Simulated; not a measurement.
# FeO3Ba, r2SCAN0: a self-consistent calculation at fixed positions

Program: an electronic-structure code (development build), plane waves with its own PAW datasets. The cell matches entry 4124844 of the Crystallography Open Database, at 0.976 times its volume per atom.

## Input

Lengths are in Å, energies in eV and positions fractional. Keys for the starting density, mixing and convergence are left out.

```yaml
crystal:
  lattice:
    - [3.988066, 0.0, 0.0]
    - [0.0, 3.988066, 0.0]
    - [0.0, 0.0, 3.988066]
  atoms:
    - { symbol: Fe, position: [0.5, 0.5, 0.5], spin: 4.0 }
    - { symbol: O, position: [0.5, 0.5, 0.0] }
    - { symbol: O, position: [0.0, 0.5, 0.5] }
    - { symbol: O, position: [0.5, 0.0, 0.5] }
    - { symbol: Ba, position: [0.0, 0.0, 0.0] }
kpoints:
  mp_grid: { grid: [3, 3, 3], shift: [0, 0, 0] }
magnetization:
  spin_polarized: true
scf:
  occupations: { method: fermi_dirac }
hamiltonian:
  pseudopotentials: { kind: paw }
  xc: r2scan0
basis:
  ecutwfc: 500
```

## Result

The hybrid ran on the mesh above. Its free energy and density were then corrected to a 5×5×5 mesh, by adding the change that an r2SCAN run showed between the two meshes.

- Free energy: -12155.8369 eV per cell, -2431.1674 eV per atom (its zero depends on the PAW datasets)
- Valence electrons: 44
- k-points at the start of the run: 4
- Spin: collinear
- Total spin moment of the cell: about 4.1 μB

Electrons near each atom are the smooth valence density's integral over a sphere (radii in Å: Fe 1.40, O 0.95, Ba 1.40). The spheres may overlap, only waves up to 11 Å⁻¹ are summed, and the values aren't ionic charges. The spin moments are the program's own, from other spheres that don't overlap.

| Atom | Electrons | Spin moment, μB |
|---|---|---|
| Fe 1 | 15.81 | 3.82 |
| O 2 | 5.69 | -0.03 |
| O 3 | 5.69 | -0.03 |
| O 4 | 5.69 | -0.03 |
| Ba 5 | 7.41 | 0.00 |

Long-wave Fourier components of the smooth valence density, as its integral over the cell times exp(-iG·r), in electrons:

| h k l | d, Å | Re | Im |
|---|---|---|---|
| 0 0 1 | 3.988 | -12.5 | 0.00 |
| 0 1 0 | 3.988 | -12.5 | 0.00 |
| 1 0 0 | 3.988 | -12.5 | 0.00 |
| 0 1 1 | 2.820 | 9.32 | 0.00 |
| 0 1 -1 | 2.820 | 9.32 | 0.00 |
| 1 0 1 | 2.820 | 9.32 | 0.00 |
| 1 0 -1 | 2.820 | 9.32 | 0.00 |
| 1 1 0 | 2.820 | 9.32 | 0.00 |
| 1 -1 0 | 2.820 | 9.32 | 0.00 |
| 1 1 1 | 2.303 | 3.28 | 0.00 |
| 1 1 -1 | 2.303 | 3.28 | 0.00 |
| 1 -1 1 | 2.303 | 3.28 | 0.00 |
| 1 -1 -1 | 2.303 | 3.28 | 0.00 |
| 0 0 2 | 1.994 | 18.2 | 0.00 |

This state isn't known to be the ground state. A hybrid can settle in a wrong state on a partly filled d or f shell, so these values are doubtful.
